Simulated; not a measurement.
# Cu8Ga8S16, r2SCAN: a self-consistent calculation at fixed positions

Program: an electronic-structure code (development build), plane waves with its own PAW datasets. The cell is strained, with displaced atoms. It was generated, and needn't be a real material.

## Input

Lengths are in Å, energies in eV and positions fractional. Keys for the starting density, mixing and convergence are left out.

```yaml
crystal:
  lattice:
    - [-2.692359, 8.13751, 5.322312]
    - [8.029308, -2.649335, 5.201163]
    - [2.709302, 2.666278, -5.242855]
  atoms:
    - { symbol: Cu, position: [0.978102, 0.006311, 0.993097] }
    - { symbol: Cu, position: [0.988463, 0.498482, 0.517277] }
    - { symbol: Cu, position: [0.494942, 0.007134, 0.480174] }
    - { symbol: Cu, position: [0.506675, 0.481529, 0.989329] }
    - { symbol: Cu, position: [0.387028, 0.124092, 0.01638] }
    - { symbol: Cu, position: [0.372416, 0.625266, 0.490478] }
    - { symbol: Cu, position: [0.874127, 0.135955, 0.519421] }
    - { symbol: Cu, position: [0.879643, 0.614944, 0.997552] }
    - { symbol: Ga, position: [0.242552, 0.247416, 0.50374] }
    - { symbol: Ga, position: [0.274268, 0.746302, 0.969034] }
    - { symbol: Ga, position: [0.746799, 0.226697, 0.979052] }
    - { symbol: Ga, position: [0.74721, 0.719513, 0.479104] }
    - { symbol: Ga, position: [0.132395, 0.378905, 0.002327] }
    - { symbol: Ga, position: [0.109988, 0.875773, 0.457945] }
    - { symbol: Ga, position: [0.629506, 0.388474, 0.483015] }
    - { symbol: Ga, position: [0.61861, 0.84592, 0.988733] }
    - { symbol: S, position: [0.186161, 0.190924, 0.139866] }
    - { symbol: S, position: [0.178919, 0.697198, 0.649511] }
    - { symbol: S, position: [0.700541, 0.216379, 0.633916] }
    - { symbol: S, position: [0.700312, 0.69463, 0.15429] }
    - { symbol: S, position: [0.324183, 0.064025, 0.628302] }
    - { symbol: S, position: [0.300841, 0.577124, 0.104759] }
    - { symbol: S, position: [0.817181, 0.058566, 0.068518] }
    - { symbol: S, position: [0.817813, 0.568639, 0.628505] }
    - { symbol: S, position: [0.442268, 0.431708, 0.60554] }
    - { symbol: S, position: [0.438083, 0.919434, 0.088487] }
    - { symbol: S, position: [0.94223, 0.425157, 0.105735] }
    - { symbol: S, position: [0.939365, 0.933094, 0.609523] }
    - { symbol: S, position: [0.078146, 0.30399, 0.666877] }
    - { symbol: S, position: [0.064614, 0.806256, 0.162985] }
    - { symbol: S, position: [0.582598, 0.323305, 0.164004] }
    - { symbol: S, position: [0.587048, 0.797275, 0.596553] }
kpoints:
  mp_grid: { grid: [2, 2, 3], shift: [0.5, 0.5, 0.5] }
magnetization:
  spin_polarized: false
scf:
  occupations: { method: methfessel_paxton, width: 0.079 }
  lower_state_search: "off"
hamiltonian:
  pseudopotentials: { kind: paw }
  xc: r2scan
basis:
  ecutwfc: 500
```

## Result

- Free energy: -97879.1023 eV per cell, -3058.7219 eV per atom (its zero depends on the PAW datasets)
- Energy extrapolated to zero smearing: -97879.1023 eV per cell
- Valence electrons: 352
- k-points at the start of the run: 6
- Spin: not polarised

Electrons near each atom are the smooth valence density's integral over a sphere (radii in Å: Cu 1.40, Ga 1.40, S 1.32). The spheres may overlap, only waves up to 11 Å⁻¹ are summed, and the values aren't ionic charges.

| Atom | Electrons |
|---|---|
| Cu 1 | 18.98 |
| Cu 2 | 18.56 |
| Cu 3 | 18.46 |
| Cu 4 | 18.52 |
| Cu 5 | 18.53 |
| Cu 6 | 18.50 |
| Cu 7 | 18.59 |
| Cu 8 | 18.73 |
| Ga 9 | 12.33 |
| Ga 10 | 12.89 |
| Ga 11 | 12.50 |
| Ga 12 | 12.97 |
| Ga 13 | 12.59 |
| Ga 14 | 12.79 |
| Ga 15 | 12.77 |
| Ga 16 | 12.20 |
| S 17 | 5.46 |
| S 18 | 5.61 |
| S 19 | 5.58 |
| S 20 | 5.73 |
| S 21 | 5.44 |
| S 22 | 5.61 |
| S 23 | 5.92 |
| S 24 | 5.74 |
| S 25 | 5.47 |
| S 26 | 5.65 |
| S 27 | 5.47 |
| S 28 | 5.46 |
| S 29 | 5.65 |
| S 30 | 5.84 |
| S 31 | 5.73 |
| S 32 | 5.51 |

Long-wave Fourier components of the smooth valence density, as the integral over the cell of the density times exp(-iG·r), in electrons:

| h k l | d, Å | Re | Im |
|---|---|---|---|
| 1 0 0 | 9.665 | -0.09 | 6.15 |
| 0 1 0 | 9.531 | -5.77 | -2.13 |
| 1 -1 0 | 7.604 | -0.56 | -1.08 |
| 1 1 0 | 6.187 | 0.87 | -3.81 |
| 0 0 1 | 6.158 | 0.60 | 1.19 |
| 1 0 -1 | 5.886 | 0.73 | -5.68 |
| 0 1 -1 | 5.837 | -1.14 | 2.11 |
| 1 1 -1 | 5.252 | -0.50 | 2.32 |
| 2 0 0 | 4.833 | 25.6 | 30.9 |
| 1 -1 -1 | 4.796 | 27.2 | -7.60 |
| 1 -1 1 | 4.775 | 8.75 | -16.2 |
| 0 2 0 | 4.766 | 18.6 | -29.3 |
| 2 -1 0 | 4.714 | 5.94 | 8.60 |
| 1 0 1 | 4.699 | -4.84 | 6.18 |

This state isn't known to be the ground state.
